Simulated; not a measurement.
# Cs4H4, PBE: a self-consistent calculation at fixed positions

Program: an electronic-structure code (development build), plane waves with its own PAW datasets. The cell is disordered. It was generated, and needn't be a real material.

## Input

Lengths are in Å, energies in eV and positions fractional. Keys for the starting density, mixing and convergence are left out.

```yaml
crystal:
  lattice:
    - [6.953782, -0.15608, 0.243221]
    - [-0.213373, 5.845269, 0.841263]
    - [1.072945, 0.100208, 6.519847]
  atoms:
    - { symbol: Cs, position: [0.943284, 0.519922, 0.077928] }
    - { symbol: Cs, position: [0.96089, 0.055451, 0.60991] }
    - { symbol: Cs, position: [0.488748, 0.394091, 0.803537] }
    - { symbol: Cs, position: [0.523559, 0.90699, 0.317736] }
    - { symbol: H, position: [0.334491, 0.277744, 0.473886] }
    - { symbol: H, position: [0.415952, 0.924669, 0.9344] }
    - { symbol: H, position: [0.310626, 0.579346, 0.173243] }
    - { symbol: H, position: [0.151756, 0.595724, 0.48282] }
kpoints:
  mp_grid: { grid: [3, 3, 3], shift: [0.5, 0.5, 0.5] }
magnetization:
  spin_polarized: false
scf:
  occupations: { method: fermi_dirac }
  lower_state_search: "off"
hamiltonian:
  pseudopotentials: { kind: paw }
  xc: pbe
basis:
  ecutwfc: 420
```

## Result

- Free energy: -22743.7964 eV per cell, -2842.9746 eV per atom (its zero depends on the PAW datasets)
- Energy extrapolated to zero smearing: -22743.7496 eV per cell
- Valence electrons: 40
- k-points at the start of the run: 14
- Spin: not polarised

Electrons near each atom are the smooth valence density's integral over a sphere (radii in Å: Cs 1.40, H 0.66). The spheres may overlap, only waves up to 11 Å⁻¹ are summed, and the values aren't ionic charges.

| Atom | Electrons |
|---|---|
| Cs 1 | 6.68 |
| Cs 2 | 6.68 |
| Cs 3 | 6.70 |
| Cs 4 | 6.69 |
| H 5 | 0.59 |
| H 6 | 0.57 |
| H 7 | 0.57 |
| H 8 | 0.53 |

Long-wave Fourier components of the smooth valence density, as its integral over the cell times exp(-iG·r), in electrons:

| h k l | d, Å | Re | Im |
|---|---|---|---|
| 1 0 0 | 6.799 | -2.07 | 1.06 |
| 0 0 1 | 6.393 | -0.55 | 0.62 |
| 0 1 0 | 5.822 | -1.10 | -1.19 |
| 1 0 1 | 5.229 | 0.04 | 1.87 |
| 0 1 1 | 4.704 | -3.05 | -0.24 |
| 1 -1 0 | 4.621 | -1.08 | 1.96 |
| 1 1 0 | 4.247 | -1.43 | 1.15 |
| 1 0 -1 | 4.240 | -0.57 | 0.25 |
| 1 1 1 | 4.029 | -7.82 | 10.7 |
| 0 1 -1 | 3.992 | -15.4 | 1.61 |
| 1 -1 1 | 3.765 | -1.27 | 4.81 |
| 1 -1 -1 | 3.726 | -7.75 | -14.9 |
| 2 0 0 | 3.400 | 12.6 | 4.94 |
| 2 0 1 | 3.298 | -0.80 | 4.17 |

This state isn't known to be the ground state.
